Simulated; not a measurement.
# Pd4Ag4Te4, PBE with spin-orbit coupling: a self-consistent calculation at fixed positions

Program: an electronic-structure code (development build), plane waves with its own PAW datasets. The cell is a known structure type with other elements put in, at an estimated volume. It was generated, and needn't be a real material.

## Input

Lengths are in Å, energies in eV and positions fractional. Keys for the starting density, mixing and convergence are left out.

```yaml
crystal:
  lattice:
    - [6.318251, 0.0, 0.0]
    - [0.0, 6.318251, 0.0]
    - [0.0, 0.0, 6.318251]
  atoms:
    - { symbol: Pd, position: [0.99802, 0.99802, 0.99802] }
    - { symbol: Pd, position: [0.50198, 0.00198, 0.49802] }
    - { symbol: Pd, position: [0.49802, 0.50198, 0.00198] }
    - { symbol: Pd, position: [0.00198, 0.49802, 0.50198] }
    - { symbol: Ag, position: [0.62709, 0.62709, 0.62709] }
    - { symbol: Ag, position: [0.87291, 0.37291, 0.12709] }
    - { symbol: Ag, position: [0.12709, 0.87291, 0.37291] }
    - { symbol: Ag, position: [0.37291, 0.12709, 0.87291] }
    - { symbol: Te, position: [0.37278, 0.37278, 0.37278] }
    - { symbol: Te, position: [0.12722, 0.62722, 0.87278] }
    - { symbol: Te, position: [0.87278, 0.12722, 0.62722] }
    - { symbol: Te, position: [0.62722, 0.87278, 0.12722] }
kpoints:
  mp_grid: { grid: [3, 3, 3], shift: [0.0, 0.0, 0.0] }
magnetization:
  noncollinear: true
  spin_orbit: true
scf:
  occupations: { method: fermi_dirac }
hamiltonian:
  pseudopotentials: { kind: paw_fr }
  xc: pbe
basis:
  ecutwfc: 420
```

## Result

- Free energy: -86200.5794 eV per cell, -7183.3816 eV per atom (its zero depends on the PAW datasets)
- Energy extrapolated to zero smearing: -86200.4684 eV per cell
- Valence electrons: 212
- k-points at the start of the run: 4
- Spin: spinor wavefunctions, with every site's spin moment under 0.01 μB

Electrons near each atom are the smooth valence density's integral over a sphere (radii in Å: Pd 1.40, Ag 1.40, Te 1.40). The spheres may overlap, only waves up to 11 Å⁻¹ are summed, and the values aren't ionic charges.

| Atom | Electrons |
|---|---|
| Pd 1 | 17.51 |
| Pd 2 | 17.51 |
| Pd 3 | 17.51 |
| Pd 4 | 17.51 |
| Ag 5 | 18.11 |
| Ag 6 | 18.11 |
| Ag 7 | 18.11 |
| Ag 8 | 18.11 |
| Te 9 | 14.14 |
| Te 10 | 14.14 |
| Te 11 | 14.14 |
| Te 12 | 14.14 |

Long-wave Fourier components of the smooth valence density, as its integral over the cell times exp(-iG·r), in electrons:

| h k l | d, Å | Re | Im |
|---|---|---|---|
| 0 1 1 | 4.468 | 0.00 | -6.06 |
| 0 1 -1 | 4.468 | 0.00 | -6.06 |
| 1 0 1 | 4.468 | 0.00 | -6.06 |
| 1 0 -1 | 4.468 | 0.00 | 6.06 |
| 1 1 0 | 4.468 | 0.00 | -6.06 |
| 1 -1 0 | 4.468 | 0.00 | -6.06 |
| 1 1 1 | 3.648 | 19.0 | -4.90 |
| 1 1 -1 | 3.648 | 19.0 | 4.90 |
| 1 -1 1 | 3.648 | 19.0 | 4.90 |
| 1 -1 -1 | 3.648 | 19.0 | -4.90 |
| 0 0 2 | 3.159 | 46.1 | 0.00 |
| 0 2 0 | 3.159 | 46.1 | 0.00 |
| 2 0 0 | 3.159 | 46.1 | 0.00 |
| 0 1 2 | 2.826 | 0.00 | 10.2 |

This state isn't known to be the ground state.
